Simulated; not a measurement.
# HgSr2, r2SCAN with spin-orbit coupling: a self-consistent calculation at fixed positions

Program: an electronic-structure code (development build), plane waves with its own PAW datasets. The cell is a known structure type with other elements put in, then strained and with its atoms displaced. It was generated, and needn't be a real material.

## Input

Lengths are in Å, energies in eV and positions fractional. Keys for the starting density, mixing and convergence are left out.

```yaml
crystal:
  lattice:
    - [0.066304, 4.010139, 0.024216]
    - [4.043012, 0.066304, -0.012201]
    - [2.076364, 1.995141, -7.341158]
  atoms:
    - { symbol: Hg, position: [0.000154, 0.026802, 0.013761] }
    - { symbol: Sr, position: [0.335373, 0.347574, 0.283121] }
    - { symbol: Sr, position: [0.667842, 0.607134, 0.724376] }
kpoints:
  mp_grid: { grid: [5, 5, 3], shift: [0.5, 0.0, 0.0] }
magnetization:
  noncollinear: true
  spin_orbit: true
scf:
  occupations: { method: fermi_dirac }
hamiltonian:
  pseudopotentials: { kind: paw_fr }
  xc: r2scan
basis:
  ecutwfc: 500
```

## Result

- Free energy: -20905.7036 eV per cell, -6968.5679 eV per atom (its zero depends on the PAW datasets)
- Energy extrapolated to zero smearing: -20905.6620 eV per cell
- Valence electrons: 40
- k-points at the start of the run: 38
- Spin: spinor wavefunctions, with every site's spin moment under 0.01 μB

Electrons near each atom are the smooth valence density's integral over a sphere (radii in Å: Hg 1.40, Sr 1.40). The spheres may overlap, only waves up to 11 Å⁻¹ are summed, and the values aren't ionic charges.

| Atom | Electrons |
|---|---|
| Hg 1 | 18.60 |
| Sr 2 | 7.97 |
| Sr 3 | 7.97 |

Long-wave Fourier components of the smooth valence density, as its integral over the cell times exp(-iG·r), in electrons:

| h k l | d, Å | Re | Im |
|---|---|---|---|
| 0 0 1 | 7.347 | 15.3 | -1.52 |
| 0 1 1 | 3.903 | 7.61 | -4.63 |
| 0 1 0 | 3.890 | 6.79 | -3.68 |
| 1 0 0 | 3.879 | 9.08 | 0.04 |
| 1 0 1 | 3.855 | 6.07 | -1.00 |
| 0 0 2 | 3.673 | 3.77 | -1.99 |
| 0 1 2 | 3.127 | 20.7 | -3.51 |
| 1 0 -1 | 3.120 | 21.8 | 1.22 |
| 0 1 -1 | 3.108 | 20.6 | 0.25 |
| 1 0 2 | 3.084 | 19.9 | -2.62 |
| 1 1 1 | 2.894 | 20.5 | -2.12 |
| 1 -1 0 | 2.800 | 19.8 | 0.70 |
| 1 1 0 | 2.696 | 8.74 | -2.22 |
| 1 1 2 | 2.689 | 9.87 | -3.84 |

This state isn't known to be the ground state.
